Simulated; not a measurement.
# Li9Au3, r2SCAN: a self-consistent calculation at fixed positions

Program: an electronic-structure code (development build), plane waves with its own PAW datasets. The cell is a slab in vacuum. It was generated, and needn't be a real material.

## Input

Lengths are in Å, energies in eV and positions fractional. Keys for the starting density, mixing and convergence are left out.

```yaml
crystal:
  lattice:
    - [4.504419, 0.0, 0.0]
    - [2.06254, -3.993049, 0.0]
    - [0.0, 0.0, 18.656954]
  atoms:
    - { symbol: Li, position: [0.427287, 0.477099, 0.123991] }
    - { symbol: Li, position: [0.746744, 0.800209, 0.314569] }
    - { symbol: Li, position: [0.059988, 0.187153, 0.513293] }
    - { symbol: Li, position: [0.749126, 0.794403, 0.021464] }
    - { symbol: Li, position: [0.085291, 0.159066, 0.219992] }
    - { symbol: Li, position: [0.402794, 0.495886, 0.408526] }
    - { symbol: Li, position: [0.788821, 0.802646, 0.166866] }
    - { symbol: Li, position: [0.056756, 0.140488, 0.361978] }
    - { symbol: Li, position: [0.38897, 0.485409, 0.558356] }
    - { symbol: Au, position: [0.141544, 0.104763, 0.06861] }
    - { symbol: Au, position: [0.449531, 0.473054, 0.268183] }
    - { symbol: Au, position: [0.720349, 0.836006, 0.466031] }
kpoints:
  mp_grid: { grid: [5, 5, 1], shift: [0.5, 0.5, 0.0] }
magnetization:
  spin_polarized: false
scf:
  occupations: { method: gaussian, width: 0.1001 }
  lower_state_search: "off"
hamiltonian:
  pseudopotentials: { kind: paw }
  xc: r2scan
basis:
  ecutwfc: 500
```

## Result

- Free energy: -41339.4801 eV per cell, -3444.9567 eV per atom (its zero depends on the PAW datasets)
- Energy extrapolated to zero smearing: -41339.4712 eV per cell
- Valence electrons: 84
- k-points at the start of the run: 13
- Spin: not polarised

Electrons near each atom are the smooth valence density's integral over a sphere (radii in Å: Li 1.40, Au 1.40). The spheres may overlap, only waves up to 11 Å⁻¹ are summed, and the values aren't ionic charges.

| Atom | Electrons |
|---|---|
| Li 1 | 2.70 |
| Li 2 | 2.76 |
| Li 3 | 2.62 |
| Li 4 | 2.51 |
| Li 5 | 2.72 |
| Li 6 | 2.74 |
| Li 7 | 2.56 |
| Li 8 | 2.56 |
| Li 9 | 2.39 |
| Au 10 | 17.80 |
| Au 11 | 17.84 |
| Au 12 | 17.78 |

Long-wave Fourier components of the smooth valence density, as its integral over the cell times exp(-iG·r), in electrons:

| h k l | d, Å | Re | Im |
|---|---|---|---|
| 0 0 1 | 18.657 | -7.62 | -43.7 |
| 0 0 2 | 9.329 | 12.9 | -4.07 |
| 0 0 3 | 6.219 | -5.32 | -11.3 |
| 0 0 4 | 4.664 | 20.6 | -12.5 |
| 1 0 0 | 4.002 | -6.34 | -1.33 |
| 0 1 0 | 3.993 | 3.56 | 1.24 |
| 1 0 1 | 3.913 | 6.72 | -10.0 |
| 1 0 -1 | 3.913 | 15.7 | -26.9 |
| 0 1 1 | 3.905 | 3.43 | -8.53 |
| 0 1 -1 | 3.905 | 8.61 | -21.1 |
| 1 1 0 | 3.843 | -0.53 | -2.61 |
| 1 1 1 | 3.764 | 8.67 | -24.1 |
| 1 1 -1 | 3.764 | 6.87 | -7.66 |
| 0 0 5 | 3.731 | -19.6 | -29.6 |

This state isn't known to be the ground state.
